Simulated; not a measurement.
# Co2O3H2, r2SCAN: a self-consistent calculation at fixed positions

Program: an electronic-structure code (development build), plane waves with its own PAW datasets. The cell is a crystal's, with a point defect. It was generated, and needn't be a real material.

## Input

Lengths are in Å, energies in eV and positions fractional. Keys for the starting density, mixing and convergence are left out.

```yaml
crystal:
  lattice:
    - [1.400695, 2.434199, 0.002124]
    - [-1.40487, 2.436609, 0.009412]
    - [-0.022477, 0.02054, 8.61364]
  atoms:
    - { symbol: Co, position: [0.006404, 0.969636, 0.986954] }
    - { symbol: Co, position: [0.997647, 0.947853, 0.512862] }
    - { symbol: O, position: [0.298225, 0.357322, 0.100049] }
    - { symbol: O, position: [0.687981, 0.66913, 0.599733] }
    - { symbol: O, position: [0.367295, 0.30012, 0.404499] }
    - { symbol: H, position: [0.320605, 0.377175, 0.257299] }
    - { symbol: H, position: [0.681993, 0.647596, 0.753932] }
kpoints:
  mp_grid: { grid: [7, 7, 2], shift: [0.0, 0.0, 0.0] }
magnetization:
  spin_polarized: false
scf:
  occupations: { method: fermi_dirac }
  lower_state_search: "off"
hamiltonian:
  pseudopotentials: { kind: paw }
  xc: r2scan
basis:
  ecutwfc: 500
```

## Result

- Free energy: -11996.5033 eV per cell, -1713.7862 eV per atom (its zero depends on the PAW datasets)
- Energy extrapolated to zero smearing: -11996.5011 eV per cell
- Valence electrons: 54
- k-points at the start of the run: 50
- Spin: not polarised

Electrons near each atom are the smooth valence density's integral over a sphere (radii in Å: Co 1.39, O 0.95, H 0.66). The spheres may overlap, only waves up to 11 Å⁻¹ are summed, and the values aren't ionic charges.

| Atom | Electrons |
|---|---|
| Co 1 | 17.11 |
| Co 2 | 19.13 |
| O 3 | 5.76 |
| O 4 | 5.97 |
| O 5 | 5.86 |
| H 6 | 0.63 |
| H 7 | 0.52 |

Long-wave Fourier components of the smooth valence density, as its integral over the cell times exp(-iG·r), in electrons:

| h k l | d, Å | Re | Im |
|---|---|---|---|
| 0 0 1 | 8.614 | -4.74 | -0.62 |
| 0 0 2 | 4.307 | 32.0 | -4.79 |
| 0 0 3 | 2.871 | 0.93 | 1.67 |
| 1 1 0 | 2.435 | 14.8 | 8.83 |
| 0 1 0 | 2.433 | 15.5 | 2.52 |
| 1 0 0 | 2.429 | 16.7 | -3.14 |
| 1 1 1 | 2.346 | 7.72 | 2.56 |
| 0 1 1 | 2.345 | -5.65 | -0.73 |
| 1 1 -1 | 2.341 | -3.34 | -2.40 |
| 1 0 -1 | 2.339 | 8.46 | -6.79 |
| 0 1 -1 | 2.337 | 7.47 | -6.01 |
| 1 0 1 | 2.337 | -3.99 | -0.89 |
| 0 0 4 | 2.153 | 12.0 | -1.77 |
| 0 1 2 | 2.124 | 21.5 | 6.58 |

This state isn't known to be the ground state.
